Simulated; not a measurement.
# Ba2BiSbO6, RPBE: a self-consistent calculation at fixed positions

Program: an electronic-structure code (development build), plane waves with its own PAW datasets. The cell is a slab in vacuum. It was generated, and needn't be a real material.

## Input

Lengths are in Å, energies in eV and positions fractional. Keys for the starting density, mixing and convergence are left out.

```yaml
crystal:
  lattice:
    - [15.938577, 0.0, 0.0]
    - [-0.789111, 5.988368, 0.0]
    - [0.0, 0.0, 18.22170858]
  atoms:
    - { symbol: Ba, position: [0.275888, 0.134967, 0.50685369] }
    - { symbol: Ba, position: [0.454638, 0.736765, 0.46798639] }
    - { symbol: Bi, position: [0.667143, 0.833531, 0.53352344] }
    - { symbol: Sb, position: [0.86157, 0.434619, 0.49081151] }
    - { symbol: O, position: [0.776828, 0.632084, 0.50413135] }
    - { symbol: O, position: [0.770779, 0.156405, 0.50477315] }
    - { symbol: O, position: [0.948086, 0.238481, 0.46904102] }
    - { symbol: O, position: [0.945507, 0.686075, 0.46647656] }
    - { symbol: O, position: [0.446167, 0.225888, 0.48289534] }
    - { symbol: O, position: [0.266535, 0.633311, 0.49995933] }
kpoints:
  mp_grid: { grid: [2, 3, 1], shift: [0.5, 0.0, 0.0] }
magnetization:
  spin_polarized: false
scf:
  occupations: { method: fermi_dirac, width: 0.021 }
  lower_state_search: "off"
hamiltonian:
  pseudopotentials: { kind: paw }
  xc: rpbe
efield:
  axis: 3
  dipole_correction: true
basis:
  ecutwfc: 420
```

## Result

- Free energy: -34229.3827 eV per cell, -3422.9383 eV per atom (its zero depends on the PAW datasets)
- Energy extrapolated to zero smearing: -34229.3641 eV per cell
- Valence electrons: 86
- k-points at the start of the run: 3
- Spin: not polarised

Electrons near each atom are the smooth valence density's integral over a sphere (radii in Å: Ba 1.40, Bi 1.40, Sb 1.40, O 0.95). The spheres may overlap, only waves up to 11 Å⁻¹ are summed, and the values aren't ionic charges.

| Atom | Electrons |
|---|---|
| Ba 1 | 7.30 |
| Ba 2 | 7.30 |
| Bi 3 | 12.57 |
| Sb 4 | 13.48 |
| O 5 | 5.58 |
| O 6 | 5.47 |
| O 7 | 5.41 |
| O 8 | 5.44 |
| O 9 | 5.42 |
| O 10 | 5.37 |

Long-wave Fourier components of the smooth valence density, as its integral over the cell times exp(-iG·r), in electrons:

| h k l | d, Å | Re | Im |
|---|---|---|---|
| 0 0 1 | 18.222 | -83.7 | -2.09 |
| 1 0 0 | 15.802 | -1.28 | 19.7 |
| 1 0 1 | 11.938 | -0.82 | -21.2 |
| 1 0 -1 | 11.938 | 2.80 | -17.1 |
| 0 0 2 | 9.111 | 77.3 | 4.02 |
| 2 0 0 | 7.901 | -12.8 | 24.5 |
| 1 0 2 | 7.893 | 3.06 | 21.6 |
| 1 0 -2 | 7.893 | -3.50 | 13.8 |
| 2 0 1 | 7.249 | 18.3 | -29.7 |
| 2 0 -1 | 7.249 | 7.21 | -18.6 |
| 0 0 3 | 6.074 | -68.0 | -5.63 |
| 0 1 0 | 5.988 | -6.77 | 4.89 |
| 2 0 2 | 5.969 | -23.1 | 33.5 |
| 2 0 -2 | 5.969 | -2.32 | 12.7 |

This state isn't known to be the ground state.
